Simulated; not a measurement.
# Bi4Se3, a composed functional: a self-consistent calculation at fixed positions

Program: an electronic-structure code (development build), plane waves with its own PAW datasets. The cell is a known structure type with other elements put in, at an estimated volume. It was generated, and needn't be a real material.

## Input

Lengths are in Å, energies in eV and positions fractional. Keys for the starting density, mixing and convergence are left out.

```yaml
crystal:
  lattice:
    - [2.124423, 3.679603, 0.0]
    - [-2.124423, 3.679603, 0.0]
    - [0.0, -2.453068, 13.374475]
  atoms:
    - { symbol: Bi, position: [0.142, 0.142, 0.426] }
    - { symbol: Bi, position: [0.858, 0.858, 0.574] }
    - { symbol: Bi, position: [0.287, 0.287, 0.861] }
    - { symbol: Bi, position: [0.713, 0.713, 0.139] }
    - { symbol: Se, position: [0.0, 0.0, 0.0] }
    - { symbol: Se, position: [0.426, 0.426, 0.278] }
    - { symbol: Se, position: [0.574, 0.574, 0.722] }
kpoints:
  mp_grid: { grid: [3, 3, 1], shift: [0, 0, 0] }
magnetization:
  spin_polarized: false
scf:
  occupations: { method: fermi_dirac, width: 0.0133 }
hamiltonian:
  pseudopotentials: { kind: paw }
  xc:
    exchange: pbe
    correlation: pbe
    exx: { coeff: 0.464, omega: 0.289 }
basis:
  ecutwfc: 420
```

## Result

The hybrid ran on the mesh above. Its free energy and density were then corrected to a 5×5×2 mesh, by adding the change that a PBE run showed between the two meshes.

- Free energy: -66030.1702 eV per cell, -9432.8815 eV per atom (its zero depends on the PAW datasets)
- Valence electrons: 108
- k-points at the start of the run: 4
- Spin: not polarised

Electrons near each atom are the smooth valence density's integral over a sphere (radii in Å: Bi 1.40, Se 1.40). The spheres may overlap, only waves up to 11 Å⁻¹ are summed, and the values aren't ionic charges.

| Atom | Electrons |
|---|---|
| Bi 1 | 12.73 |
| Bi 2 | 12.73 |
| Bi 3 | 12.54 |
| Bi 4 | 12.54 |
| Se 5 | 14.95 |
| Se 6 | 14.85 |
| Se 7 | 14.85 |

Long-wave Fourier components of the smooth valence density, as its integral over the cell times exp(-iG·r), in electrons:

| h k l | d, Å | Re | Im |
|---|---|---|---|
| 0 0 1 | 13.374 | 2.82 | 0.00 |
| 0 0 2 | 6.687 | -1.90 | 0.00 |
| 0 0 3 | 4.458 | 4.06 | 0.00 |
| 0 1 0 | 3.664 | -1.97 | 0.00 |
| 1 0 0 | 3.664 | -1.97 | 0.00 |
| 1 1 -1 | 3.664 | -1.97 | 0.00 |
| 0 1 -1 | 3.619 | 5.93 | 0.00 |
| 1 0 -1 | 3.619 | 5.93 | 0.00 |
| 1 1 0 | 3.619 | 5.93 | 0.00 |
| 0 1 1 | 3.454 | -0.66 | 0.00 |
| 1 0 1 | 3.454 | -0.66 | 0.00 |
| 1 1 -2 | 3.454 | -0.66 | 0.00 |
| 0 1 -2 | 3.345 | 7.22 | 0.00 |
| 1 0 -2 | 3.345 | 7.22 | 0.00 |

This state isn't known to be the ground state.
